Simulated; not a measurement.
# Ca2NiMoO6, a composed functional: a self-consistent calculation at fixed positions

Program: an electronic-structure code (development build), plane waves with its own PAW datasets. The cell is a known structure type with other elements put in, at an estimated volume. It was generated, and needn't be a real material.

## Input

Lengths are in Å, energies in eV and positions fractional. Keys for the starting density, mixing and convergence are left out.

```yaml
crystal:
  lattice:
    - [0.0, 3.82557488, 3.82557488]
    - [3.82557488, 0.0, 3.82557488]
    - [3.82557488, 3.82557488, 0.0]
  atoms:
    - { symbol: Ca, position: [0.25, 0.25, 0.25] }
    - { symbol: Ca, position: [0.75, 0.75, 0.75] }
    - { symbol: Ni, position: [0.0, 0.0, 0.0] }
    - { symbol: Mo, position: [0.5, 0.5, 0.5] }
    - { symbol: O, position: [0.7395, 0.2605, 0.2605] }
    - { symbol: O, position: [0.2605, 0.7395, 0.2605] }
    - { symbol: O, position: [0.2605, 0.7395, 0.7395] }
    - { symbol: O, position: [0.7395, 0.2605, 0.7395] }
    - { symbol: O, position: [0.2605, 0.2605, 0.7395] }
    - { symbol: O, position: [0.7395, 0.7395, 0.2605] }
kpoints:
  mp_grid: { grid: [4, 4, 4], shift: [0.0, 0.0, 0.0] }
magnetization:
  spin_polarized: false
scf:
  occupations: { method: fermi_dirac }
  lower_state_search: "off"
hamiltonian:
  pseudopotentials: { kind: paw }
  xc: { exchange: slater, correlation: pbe }
basis:
  ecutwfc: 420
```

## Result

- Free energy: -17332.9711 eV per cell, -1733.2971 eV per atom (its zero depends on the PAW datasets)
- Energy extrapolated to zero smearing: -17332.8950 eV per cell
- Valence electrons: 88
- k-points at the start of the run: 8
- Spin: not polarised

Electrons near each atom are the smooth valence density's integral over a sphere (radii in Å: Ca 1.40, Ni 1.38, Mo 1.40, O 0.95). The spheres may overlap, only waves up to 11 Å⁻¹ are summed, and the values aren't ionic charges.

| Atom | Electrons |
|---|---|
| Ca 1 | 8.37 |
| Ca 2 | 8.37 |
| Ni 3 | 18.24 |
| Mo 4 | 14.87 |
| O 5 | 5.72 |
| O 6 | 5.72 |
| O 7 | 5.72 |
| O 8 | 5.72 |
| O 9 | 5.72 |
| O 10 | 5.72 |

Long-wave Fourier components of the smooth valence density, as its integral over the cell times exp(-iG·r), in electrons:

| h k l | d, Å | Re | Im |
|---|---|---|---|
| 0 0 1 | 4.417 | 3.29 | 0.00 |
| 0 1 0 | 4.417 | 3.29 | 0.00 |
| 1 0 0 | 4.417 | 3.29 | 0.00 |
| 1 1 1 | 4.417 | 3.29 | 0.00 |
| 0 1 1 | 3.826 | 20.9 | 0.00 |
| 1 0 1 | 3.826 | 20.9 | 0.00 |
| 1 1 0 | 3.826 | 20.9 | 0.00 |
| 1 2 1 | 2.705 | 21.5 | 0.00 |
| 2 1 1 | 2.705 | 21.5 | 0.00 |
| 0 1 -1 | 2.705 | 21.5 | 0.00 |
| 1 0 -1 | 2.705 | 21.5 | 0.00 |
| 1 1 2 | 2.705 | 21.5 | 0.00 |
| 1 -1 0 | 2.705 | 21.5 | 0.00 |
| 0 1 2 | 2.307 | 6.67 | 0.00 |

This state isn't known to be the ground state.
